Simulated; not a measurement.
# MoKRb2F6, PBEsol: a self-consistent calculation at fixed positions

Program: an electronic-structure code (development build), plane waves with its own PAW datasets. The cell matches entry 1527539 of the Crystallography Open Database, at 1.012 times its volume per atom.

## Input

Lengths are in Å, energies in eV and positions fractional. Keys for the starting density, mixing and convergence are left out.

```yaml
crystal:
  lattice:
    - [0.0, 4.47253877, 4.47253877]
    - [4.47253877, 0.0, 4.47253877]
    - [4.47253877, 4.47253877, 0.0]
  atoms:
    - { symbol: Mo, position: [0.0, 0.0, 0.0] }
    - { symbol: K, position: [0.5, 0.5, 0.5] }
    - { symbol: Rb, position: [0.25, 0.25, 0.25] }
    - { symbol: Rb, position: [0.75, 0.75, 0.75] }
    - { symbol: F, position: [0.773, 0.227, 0.227] }
    - { symbol: F, position: [0.227, 0.773, 0.227] }
    - { symbol: F, position: [0.227, 0.773, 0.773] }
    - { symbol: F, position: [0.773, 0.227, 0.773] }
    - { symbol: F, position: [0.227, 0.227, 0.773] }
    - { symbol: F, position: [0.773, 0.773, 0.227] }
kpoints:
  mp_grid: { grid: [4, 4, 4], shift: [0.0, 0.0, 0.0] }
magnetization:
  spin_polarized: false
scf:
  occupations: { method: fermi_dirac, width: 0.048 }
  lower_state_search: "off"
hamiltonian:
  pseudopotentials: { kind: paw }
  xc: pbesol
basis:
  ecutwfc: 420
```

## Result

- Free energy: -17657.9934 eV per cell, -1765.7993 eV per atom (its zero depends on the PAW datasets)
- Energy extrapolated to zero smearing: -17657.9036 eV per cell
- Valence electrons: 83
- k-points at the start of the run: 8
- Spin: not polarised

Electrons near each atom are the smooth valence density's integral over a sphere (radii in Å: Mo 1.40, K 1.40, Rb 1.40, F 0.96). The spheres may overlap, only waves up to 11 Å⁻¹ are summed, and the values aren't ionic charges.

| Atom | Electrons |
|---|---|
| Mo 1 | 12.99 |
| K 2 | 7.99 |
| Rb 3 | 7.44 |
| Rb 4 | 7.44 |
| F 5 | 6.71 |
| F 6 | 6.71 |
| F 7 | 6.71 |
| F 8 | 6.71 |
| F 9 | 6.71 |
| F 10 | 6.71 |

Long-wave Fourier components of the smooth valence density, as its integral over the cell times exp(-iG·r), in electrons:

| h k l | d, Å | Re | Im |
|---|---|---|---|
| 0 1 0 | 5.164 | 9.55 | 0.00 |
| 1 0 0 | 5.164 | 9.55 | 0.00 |
| 1 1 1 | 5.164 | 9.55 | 0.00 |
| 0 0 1 | 5.164 | 9.55 | 0.00 |
| 0 1 1 | 4.473 | 18.1 | 0.00 |
| 1 0 1 | 4.473 | 18.1 | 0.00 |
| 1 1 0 | 4.473 | 18.1 | 0.00 |
| 1 1 2 | 3.163 | 11.9 | 0.00 |
| 1 2 1 | 3.163 | 11.9 | 0.00 |
| 1 -1 0 | 3.163 | 11.9 | 0.00 |
| 2 1 1 | 3.163 | 11.9 | 0.00 |
| 0 1 -1 | 3.163 | 11.9 | 0.00 |
| 1 0 -1 | 3.163 | 11.9 | 0.00 |
| 0 2 1 | 2.697 | 0.90 | 0.00 |

This state isn't known to be the ground state.
